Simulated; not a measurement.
# Ni4Lu2, PBE with spin-orbit coupling: a self-consistent calculation at fixed positions

Program: an electronic-structure code (development build), plane waves with its own PAW datasets. The cell is a known structure type with other elements put in, then strained and with its atoms displaced. It was generated, and needn't be a real material.

## Input

Lengths are in Å, energies in eV and positions fractional. Keys for the starting density, mixing and convergence are left out.

```yaml
crystal:
  lattice:
    - [0.050358, 3.532787, 3.657056]
    - [3.474247, 0.113569, 3.593846]
    - [3.574243, 3.569572, 0.013573]
  atoms:
    - { symbol: Ni, position: [0.604786, 0.65119, 0.624281] }
    - { symbol: Ni, position: [0.14776, 0.588927, 0.590355] }
    - { symbol: Ni, position: [0.593775, 0.648783, 0.174388] }
    - { symbol: Ni, position: [0.560963, 0.156952, 0.643051] }
    - { symbol: Lu, position: [0.003564, 0.997489, 0.997132] }
    - { symbol: Lu, position: [0.25781, 0.213767, 0.279644] }
kpoints:
  mp_grid: { grid: [5, 5, 4], shift: [0.0, 0.5, 0.5] }
magnetization:
  noncollinear: true
  spin_orbit: true
scf:
  occupations: { method: fermi_dirac }
hamiltonian:
  pseudopotentials: { kind: paw_fr }
  xc: pbe
basis:
  ecutwfc: 420
```

## Result

- Free energy: -52860.8846 eV per cell, -8810.1474 eV per atom (its zero depends on the PAW datasets)
- Energy extrapolated to zero smearing: -52860.8134 eV per cell
- Valence electrons: 122
- k-points at the start of the run: 50
- Spin: spinor wavefunctions, with every site's spin moment under 0.01 μB

Electrons near each atom are the smooth valence density's integral over a sphere (radii in Å: Ni 1.38, Lu 1.40). The spheres may overlap, only waves up to 11 Å⁻¹ are summed, and the values aren't ionic charges.

| Atom | Electrons |
|---|---|
| Ni 1 | 17.90 |
| Ni 2 | 18.12 |
| Ni 3 | 17.96 |
| Ni 4 | 18.08 |
| Lu 5 | 23.05 |
| Lu 6 | 23.19 |

Long-wave Fourier components of the smooth valence density, as its integral over the cell times exp(-iG·r), in electrons:

| h k l | d, Å | Re | Im |
|---|---|---|---|
| 1 1 1 | 4.152 | 1.05 | -2.33 |
| 0 0 1 | 4.131 | -10.2 | -1.85 |
| 1 0 0 | 4.070 | -11.0 | -9.02 |
| 0 1 0 | 3.975 | 1.80 | 1.14 |
| 1 1 0 | 3.618 | -3.82 | -3.84 |
| 0 1 1 | 3.496 | 15.0 | -0.76 |
| 1 0 1 | 3.491 | 7.14 | 4.87 |
| 2 1 1 | 2.540 | 29.5 | 0.81 |
| 1 0 -1 | 2.533 | 31.2 | 7.48 |
| 1 1 2 | 2.526 | 30.7 | 10.4 |
| 1 2 1 | 2.496 | 27.6 | 8.78 |
| 0 1 -1 | 2.485 | 29.0 | 3.22 |
| 1 -1 0 | 2.419 | 30.8 | 0.46 |
| 2 2 1 | 2.181 | 37.4 | -22.1 |

This state isn't known to be the ground state.
